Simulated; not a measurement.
# Sr3Be2O8, r2SCAN: a self-consistent calculation at fixed positions

Program: an electronic-structure code (development build), plane waves with its own PAW datasets. The cell is a known structure type with other elements put in, at an estimated volume, with no exact symmetry. It was generated, and needn't be a real material.

## Input

Lengths are in Å, energies in eV and positions fractional. Keys for the starting density, mixing and convergence are left out.

```yaml
crystal:
  lattice:
    - [2.78539614, 4.7878501, -0.07966652]
    - [-2.73282849, 4.75750114, -0.04079466]
    - [-0.0646283, -3.266066, 6.73242423]
  atoms:
    - { symbol: Sr, position: [0.016281, 0.986478, 0.017953] }
    - { symbol: Sr, position: [0.209068, 0.233493, 0.604382] }
    - { symbol: Sr, position: [0.800161, 0.806886, 0.38585] }
    - { symbol: Be, position: [0.376447, 0.393428, 0.204473] }
    - { symbol: Be, position: [0.596816, 0.589076, 0.785535] }
    - { symbol: O, position: [0.310849, 0.335819, 0.977831] }
    - { symbol: O, position: [0.691548, 0.663121, 0.012398] }
    - { symbol: O, position: [0.758086, 0.199661, 0.668346] }
    - { symbol: O, position: [0.736702, 0.733095, 0.700761] }
    - { symbol: O, position: [0.243037, 0.74014, 0.693864] }
    - { symbol: O, position: [0.267638, 0.762348, 0.326848] }
    - { symbol: O, position: [0.7872, 0.248249, 0.317081] }
    - { symbol: O, position: [0.244521, 0.3204, 0.339175] }
kpoints:
  mp_grid: { grid: [4, 4, 3], shift: [0.0, 0.0, 0.5] }
magnetization:
  spin_polarized: false
scf:
  occupations: { method: fermi_dirac, width: 0.0528 }
  lower_state_search: "off"
hamiltonian:
  pseudopotentials: { kind: paw }
  xc: r2scan
basis:
  ecutwfc: 500
```

## Result

- Free energy: -15401.0788 eV per cell, -1184.6984 eV per atom (its zero depends on the PAW datasets)
- Energy extrapolated to zero smearing: -15400.9713 eV per cell
- Valence electrons: 82
- k-points at the start of the run: 26
- Spin: not polarised

Electrons near each atom are the smooth valence density's integral over a sphere (radii in Å: Sr 1.40, Be 1.31, O 0.95). The spheres may overlap, only waves up to 11 Å⁻¹ are summed, and the values aren't ionic charges.

| Atom | Electrons |
|---|---|
| Sr 1 | 7.97 |
| Sr 2 | 8.12 |
| Sr 3 | 8.09 |
| Be 4 | 3.73 |
| Be 5 | 4.04 |
| O 6 | 5.56 |
| O 7 | 5.56 |
| O 8 | 5.47 |
| O 9 | 5.48 |
| O 10 | 5.51 |
| O 11 | 5.49 |
| O 12 | 5.48 |
| O 13 | 5.57 |

Long-wave Fourier components of the smooth valence density, as its integral over the cell times exp(-iG·r), in electrons:

| h k l | d, Å | Re | Im |
|---|---|---|---|
| 0 0 1 | 6.690 | -7.04 | -0.24 |
| 1 1 -1 | 4.668 | 0.32 | -0.23 |
| 1 0 0 | 4.642 | 5.96 | -1.07 |
| 0 1 0 | 4.626 | 1.45 | 0.78 |
| 1 0 -1 | 4.372 | 0.24 | 2.49 |
| 0 1 -1 | 4.298 | 0.61 | 2.28 |
| 1 1 0 | 4.268 | -0.07 | 2.62 |
| 1 1 -2 | 3.502 | -3.30 | 1.65 |
| 0 1 1 | 3.450 | -3.58 | 2.31 |
| 1 0 1 | 3.426 | -2.86 | -1.30 |
| 0 0 2 | 3.345 | -2.52 | 1.36 |
| 1 0 -2 | 3.117 | 1.75 | -1.28 |
| 0 1 -2 | 3.068 | 3.93 | -0.51 |
| 1 1 1 | 3.034 | 3.88 | -3.05 |

This state isn't known to be the ground state.
